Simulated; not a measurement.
# Gd2H4SMg, a composed functional +U: a self-consistent calculation at fixed positions

Program: an electronic-structure code (development build), plane waves with its own PAW datasets. The cell is a stack of two films. It was generated, and needn't be a real material.

## Input

Lengths are in Å, energies in eV and positions fractional. Keys for the starting density, mixing and convergence are left out.

```yaml
crystal:
  lattice:
    - [3.688321, 0.03502, 0.055014]
    - [-1.874489, -3.076451, -0.049058]
    - [0.140821, 0.063699, 9.404873]
  atoms:
    - { symbol: Gd, position: [0.225105, 0.638267, 0.288886] }
    - { symbol: Gd, position: [0.871323, 0.976263, 0.606683] }
    - { symbol: H, position: [0.179633, 0.638301, 0.041468] }
    - { symbol: H, position: [0.871207, 0.962385, 0.374941] }
    - { symbol: H, position: [0.528274, 0.29575, 0.20518] }
    - { symbol: H, position: [0.207361, 0.632835, 0.531842] }
    - { symbol: S, position: [0.402054, 0.370583, 0.753764] }
    - { symbol: Mg, position: [0.061897, 0.70438, 0.908605] }
kpoints:
  mp_grid: { grid: [6, 6, 2], shift: [0.0, 0.5, 0.0] }
magnetization:
  spin_polarized: false
scf:
  occupations: { method: fermi_dirac }
hamiltonian:
  pseudopotentials: { kind: paw }
  xc:
    exchange: { pbe: { weight: 1.0, kappa: 0.959, mu: 0.1718 } }
    correlation: { pbe: { weight: 1.0, beta: 0.0476 } }
  hubbard:
    projectors: all-electron-ortho-atomic
    sites: [{ species: Gd, l: f, u_eff: 7.08 }]
basis:
  ecutwfc: 420
```

## Result

- Free energy: -21441.0441 eV per cell, -2680.1305 eV per atom (its zero depends on the PAW datasets)
- Energy extrapolated to zero smearing: -21441.0216 eV per cell
- Valence electrons: 56
- k-points at the start of the run: 36
- Spin: not polarised

Electrons near each atom are the smooth valence density's integral over a sphere (radii in Å: Gd 1.40, H 0.66, S 1.32, Mg 1.40). The spheres may overlap, only waves up to 11 Å⁻¹ are summed, and the values aren't ionic charges.

| Atom | Electrons |
|---|---|
| Gd 1 | 16.04 |
| Gd 2 | 16.50 |
| H 3 | 0.75 |
| H 4 | 0.72 |
| H 5 | 0.69 |
| H 6 | 0.72 |
| S 7 | 5.89 |
| Mg 8 | 9.37 |

Eigenvalues of the Hubbard occupation matrices (for one spin):

- Gd 1 4f: 0.00 0.00 0.01 0.95 0.98 0.99 0.99
- Gd 2 4f: 0.00 0.01 0.01 0.96 0.97 0.98 0.98

Long-wave Fourier components of the smooth valence density, as its integral over the cell times exp(-iG·r), in electrons:

| h k l | d, Å | Re | Im |
|---|---|---|---|
| 0 0 1 | 9.401 | -9.63 | 3.07 |
| 0 0 2 | 4.700 | -9.39 | 0.21 |
| 1 -1 0 | 3.184 | -3.10 | 6.64 |
| 0 0 3 | 3.134 | 10.8 | 22.3 |
| 1 0 0 | 3.131 | 14.0 | -8.21 |
| 0 1 0 | 3.058 | -0.78 | 15.4 |
| 1 -1 1 | 3.046 | -4.37 | 2.16 |
| 1 0 1 | 2.987 | -12.7 | -1.46 |
| 1 -1 -1 | 2.987 | -12.9 | -25.7 |
| 1 0 -1 | 2.954 | 10.1 | -10.8 |
| 0 1 -1 | 2.920 | -13.2 | -7.76 |
| 0 1 1 | 2.897 | -4.42 | 11.9 |
| 1 -1 2 | 2.677 | 11.4 | -17.5 |
| 1 0 2 | 2.628 | 17.8 | 9.19 |

This state isn't known to be the ground state.
